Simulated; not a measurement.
# Ge2Ga2, a composed functional: a self-consistent calculation at fixed positions

Program: an electronic-structure code (development build), plane waves with its own PAW datasets. The cell is a known structure type with other elements put in, then strained and with its atoms displaced. It was generated, and needn't be a real material.

## Input

Lengths are in Å, energies in eV and positions fractional. Keys for the starting density, mixing and convergence are left out.

```yaml
crystal:
  lattice:
    - [5.021564, -0.067053, -0.006542]
    - [-0.062886, 4.67182, 0.009739]
    - [-0.003508, 0.005569, 2.630027]
  atoms:
    - { symbol: Ge, position: [0.003532, 0.452736, 0.228459] }
    - { symbol: Ge, position: [0.506846, 0.030977, 0.899154] }
    - { symbol: Ga, position: [0.035757, 0.040541, 0.08427] }
    - { symbol: Ga, position: [0.553161, 0.472335, 0.068477] }
kpoints:
  mp_grid: { grid: [4, 4, 7], shift: [0.0, 0.5, 0.5] }
magnetization:
  spin_polarized: false
scf:
  occupations: { method: fermi_dirac, width: 0.1289 }
  lower_state_search: "off"
hamiltonian:
  pseudopotentials: { kind: paw }
  xc:
    exchange: { pbe: { weight: 1.0, kappa: 1.074, mu: 0.2545 } }
    correlation: pbe
basis:
  ecutwfc: 420
```

## Result

- Free energy: -16229.6960 eV per cell, -4057.4240 eV per atom (its zero depends on the PAW datasets)
- Energy extrapolated to zero smearing: -16229.6507 eV per cell
- Valence electrons: 54
- k-points at the start of the run: 56
- Spin: not polarised

Electrons near each atom are the smooth valence density's integral over a sphere (radii in Å: Ge 1.40, Ga 1.40). The spheres may overlap, only waves up to 11 Å⁻¹ are summed, and the values aren't ionic charges.

| Atom | Electrons |
|---|---|
| Ge 1 | 13.60 |
| Ge 2 | 13.41 |
| Ga 3 | 12.72 |
| Ga 4 | 12.59 |

Long-wave Fourier components of the smooth valence density, as its integral over the cell times exp(-iG·r), in electrons:

| h k l | d, Å | Re | Im |
|---|---|---|---|
| 1 0 0 | 5.020 | 0.34 | 1.42 |
| 0 1 0 | 4.670 | 0.10 | -10.3 |
| 1 -1 0 | 3.466 | -1.97 | -2.77 |
| 1 1 0 | 3.375 | -1.89 | -6.39 |
| 0 0 1 | 2.630 | 23.3 | -11.3 |
| 2 0 0 | 2.510 | 31.0 | -9.74 |
| 0 2 0 | 2.335 | 28.3 | 0.33 |
| 1 0 -1 | 2.332 | -5.47 | 14.9 |
| 1 0 1 | 2.327 | -5.81 | -12.7 |
| 0 1 1 | 2.296 | 1.89 | 7.26 |
| 0 1 -1 | 2.288 | 7.89 | -16.3 |
| 2 -1 0 | 2.236 | 2.82 | 7.80 |
| 2 1 0 | 2.187 | -0.96 | -5.54 |
| 1 -2 0 | 2.139 | 0.36 | -0.35 |

This state isn't known to be the ground state.
